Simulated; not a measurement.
# YGa3, PBE: a self-consistent calculation at fixed positions

Program: an electronic-structure code (development build), plane waves with its own PAW datasets. The cell is a known structure type with other elements put in, at an estimated volume. It was generated, and needn't be a real material.

## Input

Lengths are in Å, energies in eV and positions fractional. Keys for the starting density, mixing and convergence are left out.

```yaml
crystal:
  lattice:
    - [4.25378, 0.0, 0.0]
    - [0.0, 4.25378, 0.0]
    - [0.0, 0.0, 4.25378]
  atoms:
    - { symbol: "Y", position: [0.0, 0.0, 0.0] }
    - { symbol: Ga, position: [0.0, 0.5, 0.5] }
    - { symbol: Ga, position: [0.5, 0.0, 0.5] }
    - { symbol: Ga, position: [0.5, 0.5, 0.0] }
kpoints:
  mp_grid: { grid: [4, 4, 4], shift: [0.5, 0.5, 0.5] }
magnetization:
  spin_polarized: false
scf:
  occupations: { method: fermi_dirac }
  lower_state_search: "off"
hamiltonian:
  pseudopotentials: { kind: paw }
  xc: pbe
basis:
  ecutwfc: 420
```

## Result

- Free energy: -15199.7854 eV per cell, -3799.9464 eV per atom (its zero depends on the PAW datasets)
- Energy extrapolated to zero smearing: -15199.7571 eV per cell
- Valence electrons: 50
- k-points at the start of the run: 4
- Spin: not polarised

Electrons near each atom are the smooth valence density's integral over a sphere (radii in Å: Y 1.40, Ga 1.40). The spheres may overlap, only waves up to 11 Å⁻¹ are summed, and the values aren't ionic charges.

| Atom | Electrons |
|---|---|
| Y 1 | 8.94 |
| Ga 2 | 11.92 |
| Ga 3 | 11.92 |
| Ga 4 | 11.92 |

Long-wave Fourier components of the smooth valence density, as its integral over the cell times exp(-iG·r), in electrons:

| h k l | d, Å | Re | Im |
|---|---|---|---|
| 0 0 1 | 4.254 | -3.26 | 0.00 |
| 0 1 0 | 4.254 | -3.26 | 0.00 |
| 1 0 0 | 4.254 | -3.26 | 0.00 |
| 0 1 1 | 3.008 | -3.88 | 0.00 |
| 0 1 -1 | 3.008 | -3.88 | 0.00 |
| 1 0 1 | 3.008 | -3.88 | 0.00 |
| 1 0 -1 | 3.008 | -3.88 | 0.00 |
| 1 1 0 | 3.008 | -3.88 | 0.00 |
| 1 -1 0 | 3.008 | -3.88 | 0.00 |
| 1 1 1 | 2.456 | 28.0 | 0.00 |
| 1 1 -1 | 2.456 | 28.0 | 0.00 |
| 1 -1 1 | 2.456 | 28.0 | 0.00 |
| 1 -1 -1 | 2.456 | 28.0 | 0.00 |
| 0 0 2 | 2.127 | 24.9 | 0.00 |

This state isn't known to be the ground state.
